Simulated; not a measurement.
# KBeO3, r2SCAN: a self-consistent calculation at fixed positions

Program: an electronic-structure code (development build), plane waves with its own PAW datasets. The cell is a known structure type with other elements put in, at an estimated volume. It was generated, and needn't be a real material.

## Input

Lengths are in Å, energies in eV and positions fractional. Keys for the starting density, mixing and convergence are left out.

```yaml
crystal:
  lattice:
    - [2.680166, 1.547397, 2.902749]
    - [-2.680166, 1.547397, 2.902749]
    - [0.0, -3.094794, 2.902749]
  atoms:
    - { symbol: K, position: [0.5, 0.5, 0.5] }
    - { symbol: Be, position: [0.0642, 0.0641, 0.0642] }
    - { symbol: O, position: [0.93183, 0.93179, 0.33146] }
    - { symbol: O, position: [0.33146, 0.93183, 0.93179] }
    - { symbol: O, position: [0.93179, 0.33146, 0.93183] }
kpoints:
  mp_grid: { grid: [5, 5, 5], shift: [0.5, 0.5, 0.5] }
magnetization:
  spin_polarized: false
scf:
  occupations: { method: cold, width: 0.0348 }
  lower_state_search: "off"
hamiltonian:
  pseudopotentials: { kind: paw }
  xc: r2scan
basis:
  ecutwfc: 500
```

## Result

- Free energy: -3332.4923 eV per cell, -666.4985 eV per atom (its zero depends on the PAW datasets)
- Energy extrapolated to zero smearing: -3332.4919 eV per cell
- Valence electrons: 29
- k-points at the start of the run: 63
- Spin: not polarised

Electrons near each atom are the smooth valence density's integral over a sphere (radii in Å: K 1.40, Be 1.31, O 0.95). The spheres may overlap, only waves up to 11 Å⁻¹ are summed, and the values aren't ionic charges.

| Atom | Electrons |
|---|---|
| K 1 | 7.85 |
| Be 2 | 9.76 |
| O 3 | 5.62 |
| O 4 | 5.62 |
| O 5 | 5.62 |

Long-wave Fourier components of the smooth valence density, as its integral over the cell times exp(-iG·r), in electrons:

| h k l | d, Å | Re | Im |
|---|---|---|---|
| 0 0 1 | 4.096 | 1.49 | -0.51 |
| 1 0 0 | 4.096 | 1.49 | -0.51 |
| 0 1 0 | 4.096 | 1.49 | -0.51 |
| 1 1 0 | 3.176 | 8.02 | -6.22 |
| 1 0 1 | 3.176 | 8.02 | -6.22 |
| 0 1 1 | 3.176 | 8.02 | -6.22 |
| 1 1 1 | 2.903 | -0.36 | -12.8 |
| 0 1 -1 | 2.680 | 2.59 | 0.00 |
| 1 0 -1 | 2.680 | 2.59 | 0.00 |
| 1 -1 0 | 2.680 | 2.59 | 0.00 |
| 1 1 -1 | 2.243 | -10.1 | -5.51 |
| 1 -1 1 | 2.243 | -10.1 | -5.51 |
| 1 -1 -1 | 2.243 | -10.1 | 5.51 |
| 0 0 2 | 2.048 | 5.72 | 7.12 |

This state isn't known to be the ground state.
